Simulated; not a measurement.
# Ga3Ho3In3, LDA: a self-consistent calculation at fixed positions

Program: an electronic-structure code (development build), plane waves with its own PAW datasets. The cell is a known structure type with other elements put in, at an estimated volume. It was generated, and needn't be a real material.

## Input

Lengths are in Å, energies in eV and positions fractional. Keys for the starting density, mixing and convergence are left out.

```yaml
crystal:
  lattice:
    - [7.753113, 0.0, 0.0]
    - [-3.876556, 6.714394, 0.0]
    - [0.0, 0.0, 4.002263]
  atoms:
    - { symbol: Ga, position: [0.3333, 0.6667, 0.0] }
    - { symbol: Ga, position: [0.6667, 0.3333, 0.0] }
    - { symbol: Ho, position: [0.40603, 0.0, 0.5] }
    - { symbol: Ho, position: [0.59397, 0.59397, 0.5] }
    - { symbol: Ho, position: [0.0, 0.40603, 0.5] }
    - { symbol: In, position: [0.7427, 0.0, 0.0] }
    - { symbol: In, position: [0.2573, 0.2573, 0.0] }
    - { symbol: In, position: [0.0, 0.7427, 0.0] }
    - { symbol: Ga, position: [0.0, 0.0, 0.5] }
kpoints:
  mp_grid: { grid: [3, 3, 5], shift: [0.0, 0.0, 0.0] }
magnetization:
  spin_polarized: false
scf:
  occupations: { method: methfessel_paxton, width: 0.0251 }
  lower_state_search: "off"
hamiltonian:
  pseudopotentials: { kind: paw }
  xc: lda
basis:
  ecutwfc: 420
```

## Result

- Free energy: -60788.8227 eV per cell, -6754.3136 eV per atom (its zero depends on the PAW datasets)
- Energy extrapolated to zero smearing: -60788.8221 eV per cell
- Valence electrons: 141
- k-points at the start of the run: 12
- Spin: not polarised

Electrons near each atom are the smooth valence density's integral over a sphere (radii in Å: Ga 1.40, Ho 1.40, In 1.40). The spheres may overlap, only waves up to 11 Å⁻¹ are summed, and the values aren't ionic charges.

| Atom | Electrons |
|---|---|
| Ga 1 | 12.07 |
| Ga 2 | 12.07 |
| Ho 3 | 18.97 |
| Ho 4 | 18.97 |
| Ho 5 | 18.97 |
| In 6 | 11.53 |
| In 7 | 11.53 |
| In 8 | 11.53 |
| Ga 9 | 12.13 |

Long-wave Fourier components of the smooth valence density, as its integral over the cell times exp(-iG·r), in electrons:

| h k l | d, Å | Re | Im |
|---|---|---|---|
| 0 1 0 | 6.714 | -2.10 | 0.00 |
| 1 0 0 | 6.714 | -2.10 | 0.00 |
| 1 -1 0 | 6.714 | -2.11 | 0.00 |
| 0 0 1 | 4.002 | -9.56 | 0.00 |
| 1 1 0 | 3.877 | 0.84 | -13.0 |
| 1 -2 0 | 3.877 | 0.84 | -13.0 |
| 2 -1 0 | 3.877 | 0.84 | 13.0 |
| 0 1 1 | 3.438 | -2.03 | 0.00 |
| 0 1 -1 | 3.438 | -2.03 | 0.00 |
| 1 0 1 | 3.438 | -2.03 | 0.00 |
| 1 0 -1 | 3.438 | -2.03 | 0.00 |
| 1 -1 1 | 3.438 | -2.05 | 0.00 |
| 1 -1 -1 | 3.438 | -2.05 | 0.00 |
| 0 2 0 | 3.357 | 17.3 | 0.00 |

This state isn't known to be the ground state.
